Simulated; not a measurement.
# F6KVYCs, a composed functional: a self-consistent calculation at fixed positions

Program: an electronic-structure code (development build), plane waves with its own PAW datasets. The cell is a crystal's, with a point defect. It was generated, and needn't be a real material.

## Input

Lengths are in Å, energies in eV and positions fractional. Keys for the starting density, mixing and convergence are left out.

```yaml
crystal:
  lattice:
    - [-0.090417, 4.300052, 4.33989]
    - [4.128423, -0.020735, 4.270208]
    - [4.139115, 4.241062, -0.031427]
  atoms:
    - { symbol: F, position: [0.779485, 0.194822, 0.216282] }
    - { symbol: F, position: [0.204257, 0.78151, 0.215519] }
    - { symbol: F, position: [0.232149, 0.802371, 0.771846] }
    - { symbol: F, position: [0.768549, 0.194979, 0.809162] }
    - { symbol: F, position: [0.238815, 0.214624, 0.774976] }
    - { symbol: F, position: [0.79011, 0.783379, 0.197731] }
    - { symbol: K, position: [0.494154, 0.510439, 0.47809] }
    - { symbol: V, position: [0.986142, 0.999942, 0.003185] }
    - { symbol: "Y", position: [0.217795, 0.266895, 0.282643] }
    - { symbol: Cs, position: [0.726356, 0.760666, 0.766179] }
kpoints:
  mp_grid: { grid: [4, 4, 4], shift: [0.5, 0.5, 0.0] }
magnetization:
  spin_polarized: false
scf:
  occupations: { method: fermi_dirac, width: 0.0881 }
  lower_state_search: "off"
hamiltonian:
  pseudopotentials: { kind: paw }
  xc:
    exchange: { pbe: { weight: 1.0, kappa: 1.199, mu: 0.2641 } }
    correlation: pbe
basis:
  ecutwfc: 420
```

## Result

- Free energy: -18974.5734 eV per cell, -1897.4573 eV per atom (its zero depends on the PAW datasets)
- Energy extrapolated to zero smearing: -18974.4024 eV per cell
- Valence electrons: 84
- k-points at the start of the run: 32
- Spin: not polarised

Electrons near each atom are the smooth valence density's integral over a sphere (radii in Å: F 0.96, K 1.40, V 1.40, Y 1.40, Cs 1.40). The spheres may overlap, only waves up to 11 Å⁻¹ are summed, and the values aren't ionic charges.

| Atom | Electrons |
|---|---|
| F 1 | 6.84 |
| F 2 | 6.78 |
| F 3 | 6.79 |
| F 4 | 6.80 |
| F 5 | 6.74 |
| F 6 | 6.80 |
| K 7 | 8.02 |
| V 8 | 14.83 |
| Y 9 | 8.81 |
| Cs 10 | 6.77 |

Long-wave Fourier components of the smooth valence density, as its integral over the cell times exp(-iG·r), in electrons:

| h k l | d, Å | Re | Im |
|---|---|---|---|
| 1 0 0 | 5.003 | 10.9 | -1.33 |
| 0 0 1 | 4.911 | 11.7 | -3.03 |
| 0 1 0 | 4.895 | 13.7 | -1.30 |
| 1 1 1 | 4.861 | 13.6 | 2.22 |
| 1 1 0 | 4.320 | 17.4 | 2.20 |
| 1 0 1 | 4.280 | 18.2 | 1.46 |
| 0 1 1 | 4.178 | 18.8 | 3.89 |
| 2 1 1 | 3.054 | 12.1 | 1.89 |
| 1 0 -1 | 3.039 | 11.7 | 7.60 |
| 0 1 -1 | 3.027 | 13.6 | -1.15 |
| 1 -1 0 | 3.018 | 12.8 | 2.73 |
| 1 2 1 | 2.968 | 13.4 | 0.88 |
| 1 1 2 | 2.962 | 13.0 | 0.10 |
| 2 1 0 | 2.623 | -2.05 | 4.67 |

This state isn't known to be the ground state.
